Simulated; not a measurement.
# Cl6HfTe4, r2SCAN: a self-consistent calculation at fixed positions

Program: an electronic-structure code (development build), plane waves with its own PAW datasets. The cell is strained, with displaced atoms. It was generated, and needn't be a real material.

## Input

Lengths are in Å, energies in eV and positions fractional. Keys for the starting density, mixing and convergence are left out.

```yaml
crystal:
  lattice:
    - [6.810191, 0.017307, -0.025512]
    - [0.64696, 6.888776, 0.016935]
    - [1.932237, 2.061806, 7.459115]
  atoms:
    - { symbol: Cl, position: [0.11143, 0.644421, 0.094983] }
    - { symbol: Cl, position: [0.870756, 0.34995, 0.891524] }
    - { symbol: Hf, position: [0.017493, 0.984579, 0.003098] }
    - { symbol: Cl, position: [0.169115, 0.992987, 0.705117] }
    - { symbol: Cl, position: [0.806549, 0.975193, 0.309447] }
    - { symbol: Cl, position: [0.270734, 0.15947, 0.086843] }
    - { symbol: Cl, position: [0.717354, 0.883751, 0.924844] }
    - { symbol: Te, position: [0.488086, 0.398882, 0.299507] }
    - { symbol: Te, position: [0.515822, 0.563027, 0.728612] }
    - { symbol: Te, position: [0.280055, 0.70172, 0.456072] }
    - { symbol: Te, position: [0.716413, 0.354186, 0.521555] }
kpoints:
  mp_grid: { grid: [3, 3, 3], shift: [0.0, 0.0, 0.5] }
magnetization:
  spin_polarized: false
scf:
  occupations: { method: cold, width: 0.0504 }
  lower_state_search: "off"
hamiltonian:
  pseudopotentials: { kind: paw }
  xc: r2scan
total_charge: 1
basis:
  ecutwfc: 500
```

## Result

- Free energy: -50228.8273 eV per cell, -4566.2570 eV per atom (its zero depends on the PAW datasets)
- Energy extrapolated to zero smearing: -50228.8257 eV per cell
- Valence electrons: 131
- k-points at the start of the run: 14
- Spin: not polarised

Electrons near each atom are the smooth valence density's integral over a sphere (radii in Å: Cl 1.28, Hf 1.40, Te 1.40). The spheres may overlap, only waves up to 11 Å⁻¹ are summed, and the values aren't ionic charges.

| Atom | Electrons |
|---|---|
| Cl 1 | 6.26 |
| Cl 2 | 6.17 |
| Hf 3 | 23.89 |
| Cl 4 | 6.26 |
| Cl 5 | 6.19 |
| Cl 6 | 6.18 |
| Cl 7 | 6.18 |
| Te 8 | 13.93 |
| Te 9 | 13.88 |
| Te 10 | 13.80 |
| Te 11 | 14.04 |

Long-wave Fourier components of the smooth valence density, as its integral over the cell times exp(-iG·r), in electrons:

| h k l | d, Å | Re | Im |
|---|---|---|---|
| 0 0 1 | 7.460 | 6.73 | -1.64 |
| 0 1 0 | 6.635 | -0.70 | 1.64 |
| 1 0 0 | 6.609 | 1.95 | -1.35 |
| 0 1 1 | 5.789 | 30.8 | -0.85 |
| 1 0 1 | 5.604 | 28.9 | -2.70 |
| 1 1 1 | 4.861 | 13.3 | 4.89 |
| 1 1 0 | 4.755 | 60.9 | -0.25 |
| 1 -1 0 | 4.612 | 25.4 | -10.1 |
| 1 0 -1 | 4.478 | 41.3 | -2.77 |
| 0 1 -1 | 4.405 | 38.7 | 2.95 |
| 1 -1 -1 | 3.979 | 31.0 | -0.61 |
| 1 -1 1 | 3.869 | 24.9 | 2.56 |
| 0 0 2 | 3.730 | 20.1 | 6.01 |
| 0 1 2 | 3.704 | 19.1 | 1.55 |

This state isn't known to be the ground state.
